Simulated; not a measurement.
# F11Sc2VNa, PBE: a self-consistent calculation at fixed positions

Program: an electronic-structure code (development build), plane waves with its own PAW datasets. The cell is a known structure type with other elements put in, at an estimated volume. It was generated, and needn't be a real material.

## Input

Lengths are in Å, energies in eV and positions fractional. Keys for the starting density, mixing and convergence are left out.

```yaml
crystal:
  lattice:
    - [4.522338, 3.357109, 0.0]
    - [4.522338, -3.357109, 0.0]
    - [3.380821, 0.0, -6.901112]
  atoms:
    - { symbol: F, position: [0.26589, 0.26589, 0.89111] }
    - { symbol: F, position: [0.73411, 0.73411, 0.10889] }
    - { symbol: Sc, position: [0.50282, 0.50282, 0.7662] }
    - { symbol: Sc, position: [0.49718, 0.49718, 0.2338] }
    - { symbol: V, position: [0.0, 0.0, 0.5] }
    - { symbol: F, position: [0.5, 0.5, 0.5] }
    - { symbol: F, position: [0.22143, 0.80249, 0.69197] }
    - { symbol: F, position: [0.19751, 0.77857, 0.30803] }
    - { symbol: F, position: [0.77857, 0.19751, 0.30803] }
    - { symbol: F, position: [0.80249, 0.22143, 0.69197] }
    - { symbol: F, position: [0.33117, 0.66883, 0.0] }
    - { symbol: F, position: [0.66883, 0.33117, 0.0] }
    - { symbol: Na, position: [0.0, 0.0, 0.0] }
    - { symbol: F, position: [0.25288, 0.25288, 0.35132] }
    - { symbol: F, position: [0.74712, 0.74712, 0.64868] }
kpoints:
  mp_grid: { grid: [4, 4, 3], shift: [0.0, 0.0, 0.5] }
magnetization:
  spin_polarized: false
scf:
  occupations: { method: methfessel_paxton, width: 0.0523 }
  lower_state_search: "off"
hamiltonian:
  pseudopotentials: { kind: paw }
  xc: pbe
basis:
  ecutwfc: 420
```

## Result

- Free energy: -17579.6503 eV per cell, -1171.9767 eV per atom (its zero depends on the PAW datasets)
- Energy extrapolated to zero smearing: -17579.6481 eV per cell
- Valence electrons: 121
- k-points at the start of the run: 17
- Spin: not polarised

Electrons near each atom are the smooth valence density's integral over a sphere (radii in Å: F 0.96, Sc 1.40, V 1.40, Na 1.40). The spheres may overlap, only waves up to 11 Å⁻¹ are summed, and the values aren't ionic charges.

| Atom | Electrons |
|---|---|
| F 1 | 6.72 |
| F 2 | 6.72 |
| Sc 3 | 10.29 |
| Sc 4 | 10.29 |
| V 5 | 11.85 |
| F 6 | 6.75 |
| F 7 | 6.67 |
| F 8 | 6.67 |
| F 9 | 6.67 |
| F 10 | 6.67 |
| F 11 | 6.74 |
| F 12 | 6.74 |
| Na 13 | 8.46 |
| F 14 | 6.69 |
| F 15 | 6.69 |

Long-wave Fourier components of the smooth valence density, as its integral over the cell times exp(-iG·r), in electrons:

| h k l | d, Å | Re | Im |
|---|---|---|---|
| 0 0 1 | 6.901 | -1.31 | 0.00 |
| 0 1 0 | 5.175 | -6.82 | 0.00 |
| 1 0 0 | 5.175 | -6.82 | 0.00 |
| 0 1 1 | 4.843 | -9.08 | 0.00 |
| 1 0 1 | 4.843 | -9.08 | 0.00 |
| 1 1 1 | 4.462 | -2.67 | 0.00 |
| 1 1 0 | 4.061 | 50.4 | 0.00 |
| 0 1 -1 | 3.675 | -4.38 | 0.00 |
| 1 0 -1 | 3.675 | -4.38 | 0.00 |
| 1 1 2 | 3.496 | -1.02 | 0.00 |
| 0 0 2 | 3.451 | 1.66 | 0.00 |
| 1 -1 0 | 3.357 | 31.9 | 0.00 |
| 1 0 2 | 3.334 | 34.7 | 0.00 |
| 0 1 2 | 3.334 | 34.7 | 0.00 |

This state isn't known to be the ground state.
